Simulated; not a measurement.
# Ge4Te4, r2SCAN: a self-consistent calculation at fixed positions

Program: an electronic-structure code (development build), plane waves with its own PAW datasets. The cell is a known structure type with other elements put in, at an estimated volume. It was generated, and needn't be a real material.

## Input

Lengths are in Å, energies in eV and positions fractional. Keys for the starting density, mixing and convergence are left out.

```yaml
crystal:
  lattice:
    - [2.01392, 3.488209, 0.0]
    - [-2.01392, 3.488209, 0.0]
    - [0.0, 0.0, 16.837364]
  atoms:
    - { symbol: Ge, position: [0.33333, 0.33334, 0.157] }
    - { symbol: Ge, position: [0.66666, 0.66667, 0.657] }
    - { symbol: Ge, position: [0.33333, 0.33334, 0.343] }
    - { symbol: Ge, position: [0.66667, 0.66667, 0.843] }
    - { symbol: Te, position: [0.33333, 0.33334, 0.602] }
    - { symbol: Te, position: [0.66666, 0.66667, 0.102] }
    - { symbol: Te, position: [0.33333, 0.33334, 0.898] }
    - { symbol: Te, position: [0.66667, 0.66667, 0.398] }
kpoints:
  mp_grid: { grid: [5, 5, 1], shift: [0.0, 0.0, 0.5] }
magnetization:
  spin_polarized: false
scf:
  occupations: { method: cold, width: 0.2254 }
  lower_state_search: "off"
hamiltonian:
  pseudopotentials: { kind: paw }
  xc: r2scan
basis:
  ecutwfc: 500
```

## Result

- Free energy: -45186.2654 eV per cell, -5648.2832 eV per atom (its zero depends on the PAW datasets)
- Energy extrapolated to zero smearing: -45186.2653 eV per cell
- Valence electrons: 120
- k-points at the start of the run: 5
- Spin: not polarised

Electrons near each atom are the smooth valence density's integral over a sphere (radii in Å: Ge 1.40, Te 1.40). The spheres may overlap, only waves up to 11 Å⁻¹ are summed, and the values aren't ionic charges.

| Atom | Electrons |
|---|---|
| Ge 1 | 13.02 |
| Ge 2 | 13.02 |
| Ge 3 | 13.02 |
| Ge 4 | 13.02 |
| Te 5 | 14.31 |
| Te 6 | 14.31 |
| Te 7 | 14.31 |
| Te 8 | 14.31 |

Long-wave Fourier components of the smooth valence density, as the integral over the cell of the density times exp(-iG·r), in electrons:

| h k l | d, Å | Re | Im |
|---|---|---|---|
| 0 0 2 | 8.419 | -3.84 | 0.00 |
| 0 0 4 | 4.209 | -70.5 | 0.00 |
| 1 1 0 | 3.488 | -42.1 | 0.00 |
| 0 1 0 | 3.488 | -42.1 | 0.00 |
| 1 0 0 | 3.488 | -42.1 | 0.00 |
| 1 1 1 | 3.416 | 8.36 | 0.00 |
| 1 1 -1 | 3.416 | -8.36 | 0.00 |
| 0 1 1 | 3.416 | -8.36 | 0.00 |
| 0 1 -1 | 3.416 | 8.36 | 0.00 |
| 1 0 1 | 3.416 | -8.36 | 0.00 |
| 1 0 -1 | 3.416 | 8.36 | 0.00 |
| 1 1 2 | 3.223 | 2.26 | 0.00 |
| 1 1 -2 | 3.223 | 2.26 | 0.00 |
| 0 1 2 | 3.223 | 2.26 | 0.00 |

This state isn't known to be the ground state.
